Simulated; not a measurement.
# O6Ba2MoCo, a composed functional +U: a self-consistent calculation at fixed positions

Program: an electronic-structure code (development build), plane waves with its own PAW datasets. The cell is a slab in vacuum. It was generated, and needn't be a real material.

## Input

Lengths are in Å, energies in eV and positions fractional. Keys for the starting density, mixing and convergence are left out.

```yaml
crystal:
  lattice:
    - [5.810918, 0.0, 0.0]
    - [2.902048, 5.007831, 0.0]
    - [0.0, 0.0, 17.120814]
  atoms:
    - { symbol: O, position: [0.544288, 0.989279, 0.234795], spin: 0.0 }
    - { symbol: O, position: [0.368154, 0.361516, 0.095295], spin: 0.0 }
    - { symbol: O, position: [0.838584, 0.33521, 0.086849], spin: 0.0 }
    - { symbol: O, position: [0.993205, 0.992, 0.239656], spin: 0.0 }
    - { symbol: O, position: [0.013434, 0.512523, 0.232091], spin: 0.0 }
    - { symbol: O, position: [0.362603, 0.832529, 0.100829], spin: 0.0 }
    - { symbol: Ba, position: [0.53666, 0.494729, 0.237484], spin: 0.0 }
    - { symbol: Ba, position: [0.85516, 0.865701, 0.106039], spin: 0.0 }
    - { symbol: Mo, position: [0.526477, 0.545002, 0.032984], spin: 2.0 }
    - { symbol: Co, position: [0.201888, 0.148024, 0.184662], spin: 3.0 }
kpoints:
  mp_grid: { grid: [4, 4, 1], shift: [0.0, 0.5, 0.0] }
magnetization:
  spin_polarized: true
scf:
  occupations: { method: fermi_dirac }
hamiltonian:
  pseudopotentials: { kind: paw }
  xc: { exchange: { slater: 0.39, b88: 0.61 }, correlation: pbe }
  hubbard:
    projectors: all-electron-ortho-atomic
    sites: [{ species: Co, l: d, u_eff: 6.29 }]
basis:
  ecutwfc: 420
```

## Result

- Free energy: -25099.0058 eV per cell, -2509.9006 eV per atom (its zero depends on the PAW datasets)
- Energy extrapolated to zero smearing: -25098.9050 eV per cell
- Valence electrons: 87
- k-points at the start of the run: 8
- Spin: collinear
- Total spin moment of the cell: about 3.0 μB

Electrons near each atom are the smooth valence density's integral over a sphere (radii in Å: O 0.95, Ba 1.40, Mo 1.40, Co 1.39). The spheres may overlap, only waves up to 11 Å⁻¹ are summed, and the values aren't ionic charges. The spin moments are the program's own, from other spheres that don't overlap.

| Atom | Electrons | Spin moment, μB |
|---|---|---|
| O 1 | 5.45 | -0.43 |
| O 2 | 5.51 | 0.02 |
| O 3 | 5.61 | 0.03 |
| O 4 | 5.41 | -0.50 |
| O 5 | 5.41 | -0.51 |
| O 6 | 5.64 | 0.03 |
| Ba 7 | 7.33 | 0.00 |
| Ba 8 | 7.39 | 0.01 |
| Mo 9 | 13.10 | 0.68 |
| Co 10 | 16.48 | 2.32 |

Eigenvalues of the Hubbard occupation matrices (spin up; spin down):

- Co 10 3d: 0.94 0.95 0.99 0.99 1.00; 0.06 0.13 0.16 0.99 0.99

Long-wave Fourier components of the smooth valence density, as its integral over the cell times exp(-iG·r), in electrons:

| h k l | d, Å | Re | Im |
|---|---|---|---|
| 0 0 1 | 17.121 | 44.7 | -61.6 |
| 0 0 2 | 8.560 | -16.7 | -46.0 |
| 0 0 3 | 5.707 | -17.8 | -1.23 |
| 1 0 0 | 5.028 | -7.14 | -8.13 |
| 1 1 0 | 5.025 | 4.33 | -13.5 |
| 0 1 0 | 5.008 | -1.70 | -7.40 |
| 1 0 1 | 4.824 | -18.1 | -3.80 |
| 1 0 -1 | 4.824 | -0.02 | -1.29 |
| 1 1 1 | 4.821 | -1.31 | -4.14 |
| 1 1 -1 | 4.821 | 16.9 | -12.0 |
| 0 1 1 | 4.806 | -15.0 | -7.84 |
| 0 1 -1 | 4.806 | 1.72 | 4.29 |
| 1 0 2 | 4.335 | -20.1 | 10.4 |
| 1 0 -2 | 4.335 | -4.24 | 7.01 |

This state isn't known to be the ground state.
